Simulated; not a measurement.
# Cd4Te4, LDA: a self-consistent calculation at fixed positions

Program: an electronic-structure code (development build), plane waves with its own PAW datasets. The cell is a crystal's, with a point defect. It was generated, and needn't be a real material.

## Input

Lengths are in Å, energies in eV and positions fractional. Keys for the starting density, mixing and convergence are left out.

```yaml
crystal:
  lattice:
    - [-3.344957, 3.189786, 6.534908]
    - [3.314968, -3.352312, 6.601177]
    - [3.319526, 3.260612, -0.048129]
  atoms:
    - { symbol: Cd, position: [0.985554, 0.002172, 0.004694] }
    - { symbol: Te, position: [0.998935, 0.500464, 0.4994] }
    - { symbol: Cd, position: [0.498164, 0.988794, 0.502558] }
    - { symbol: Cd, position: [0.517067, 0.487902, 0.009279] }
    - { symbol: Te, position: [0.120444, 0.131619, 0.51208] }
    - { symbol: Te, position: [0.119904, 0.618216, 0.010916] }
    - { symbol: Cd, position: [0.628353, 0.117739, 0.006417] }
    - { symbol: Te, position: [0.62175, 0.629821, 0.502615] }
kpoints:
  mp_grid: { grid: [3, 3, 4], shift: [0.0, 0.0, 0.5] }
magnetization:
  spin_polarized: false
scf:
  occupations: { method: gaussian, width: 0.0464 }
  lower_state_search: "off"
hamiltonian:
  pseudopotentials: { kind: paw }
  xc: lda
basis:
  ecutwfc: 420
```

## Result

- Free energy: -59777.9290 eV per cell, -7472.2411 eV per atom (its zero depends on the PAW datasets)
- Energy extrapolated to zero smearing: -59777.9275 eV per cell
- Valence electrons: 144
- k-points at the start of the run: 18
- Spin: not polarised

Electrons near each atom are the smooth valence density's integral over a sphere (radii in Å: Cd 1.40, Te 1.40). The spheres may overlap, only waves up to 11 Å⁻¹ are summed, and the values aren't ionic charges.

| Atom | Electrons |
|---|---|
| Cd 1 | 18.73 |
| Te 2 | 14.10 |
| Cd 3 | 18.76 |
| Cd 4 | 18.72 |
| Te 5 | 14.11 |
| Te 6 | 14.10 |
| Cd 7 | 18.73 |
| Te 8 | 14.15 |

Long-wave Fourier components of the smooth valence density, as its integral over the cell times exp(-iG·r), in electrons:

| h k l | d, Å | Re | Im |
|---|---|---|---|
| 0 1 0 | 7.660 | 7.18 | -3.23 |
| 1 0 0 | 7.556 | -6.42 | 7.20 |
| 1 1 0 | 6.566 | 2.39 | 3.41 |
| 1 -1 0 | 4.667 | -0.24 | 2.33 |
| 0 0 1 | 4.652 | 8.28 | -1.61 |
| 1 0 -1 | 4.009 | 1.29 | 6.08 |
| 1 2 0 | 3.986 | -1.03 | 0.85 |
| 0 1 1 | 3.981 | -0.42 | -3.96 |
| 0 1 -1 | 3.971 | -1.45 | -6.60 |
| 2 1 0 | 3.941 | 0.30 | 3.88 |
| 1 0 1 | 3.915 | 2.34 | 7.05 |
| 1 1 -1 | 3.834 | 53.8 | 52.5 |
| 0 2 0 | 3.830 | 57.8 | -45.0 |
| 2 0 0 | 3.778 | 57.5 | -48.7 |

This state isn't known to be the ground state.
